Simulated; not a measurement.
# Li4Y4O8, a composed functional: a self-consistent calculation at fixed positions

Program: an electronic-structure code (development build), plane waves with its own PAW datasets. The cell is a slab in vacuum. It was generated, and needn't be a real material.

## Input

Lengths are in Å, energies in eV and positions fractional. Keys for the starting density, mixing and convergence are left out.

```yaml
crystal:
  lattice:
    - [6.089197, 0.0, 0.0]
    - [0.230243, -6.025021, 0.0]
    - [0.0, 0.0, 21.21425077]
  atoms:
    - { symbol: Li, position: [0.658817, 0.772996, 0.59877488] }
    - { symbol: Li, position: [0.14439, 0.535064, 0.47626336] }
    - { symbol: Li, position: [0.41505, 0.26999, 0.59606575] }
    - { symbol: Li, position: [0.883124, 0.035186, 0.47638809] }
    - { symbol: "Y", position: [0.153386, 0.776433, 0.59887202] }
    - { symbol: "Y", position: [0.644142, 0.534286, 0.47497896] }
    - { symbol: "Y", position: [0.91151, 0.275582, 0.59932594] }
    - { symbol: "Y", position: [0.390491, 0.037401, 0.47537711] }
    - { symbol: O, position: [0.150773, 0.955729, 0.40067406] }
    - { symbol: O, position: [0.653529, 0.889815, 0.42451293] }
    - { symbol: O, position: [0.883429, 0.63146, 0.54795927] }
    - { symbol: O, position: [0.369823, 0.686542, 0.52447838] }
    - { symbol: O, position: [0.123149, 0.099932, 0.53413301] }
    - { symbol: O, position: [0.633982, 0.201152, 0.535454] }
    - { symbol: O, position: [0.907929, 0.469678, 0.41187214] }
    - { symbol: O, position: [0.409938, 0.373212, 0.41393907] }
kpoints:
  mp_grid: { grid: [3, 3, 1], shift: [0.0, 0.5, 0.0] }
magnetization:
  spin_polarized: false
scf:
  occupations: { method: fermi_dirac, width: 0.0321 }
  lower_state_search: "off"
hamiltonian:
  pseudopotentials: { kind: paw }
  xc:
    exchange: { pbe: { weight: 1.0, kappa: 0.462, mu: 0.1708 } }
    correlation: lyp
efield:
  axis: 3
  dipole_correction: true
basis:
  ecutwfc: 420
```

## Result

- Free energy: -20566.8292 eV per cell, -1285.4268 eV per atom (its zero depends on the PAW datasets)
- Energy extrapolated to zero smearing: -20566.7911 eV per cell
- Valence electrons: 104
- k-points at the start of the run: 5
- Spin: not polarised

Electrons near each atom are the smooth valence density's integral over a sphere (radii in Å: Li 1.40, Y 1.40, O 0.95). The spheres may overlap, only waves up to 11 Å⁻¹ are summed, and the values aren't ionic charges.

| Atom | Electrons |
|---|---|
| Li 1 | 2.91 |
| Li 2 | 3.12 |
| Li 3 | 3.00 |
| Li 4 | 3.18 |
| Y 5 | 9.05 |
| Y 6 | 9.28 |
| Y 7 | 8.98 |
| Y 8 | 9.33 |
| O 9 | 5.27 |
| O 10 | 5.50 |
| O 11 | 5.69 |
| O 12 | 5.72 |
| O 13 | 5.73 |
| O 14 | 5.69 |
| O 15 | 5.36 |
| O 16 | 5.42 |

Long-wave Fourier components of the smooth valence density, as its integral over the cell times exp(-iG·r), in electrons:

| h k l | d, Å | Re | Im |
|---|---|---|---|
| 0 0 1 | 21.214 | -93.0 | 4.27 |
| 0 0 2 | 10.607 | 64.6 | -5.51 |
| 0 0 3 | 7.071 | -30.4 | 3.44 |
| 1 0 0 | 6.085 | 0.67 | -0.64 |
| 0 1 0 | 6.025 | 0.61 | 0.51 |
| 1 0 1 | 5.849 | 1.43 | 6.74 |
| 1 0 -1 | 5.849 | 1.17 | -6.46 |
| 0 1 1 | 5.796 | -0.75 | -0.73 |
| 0 1 -1 | 5.796 | -0.30 | -0.31 |
| 0 0 4 | 5.304 | 1.73 | -0.26 |
| 1 0 2 | 5.278 | -6.51 | -10.1 |
| 1 0 -2 | 5.278 | -5.72 | 12.1 |
| 0 1 2 | 5.239 | 0.72 | 0.81 |
| 0 1 -2 | 5.239 | 0.01 | 0.29 |

This state isn't known to be the ground state.
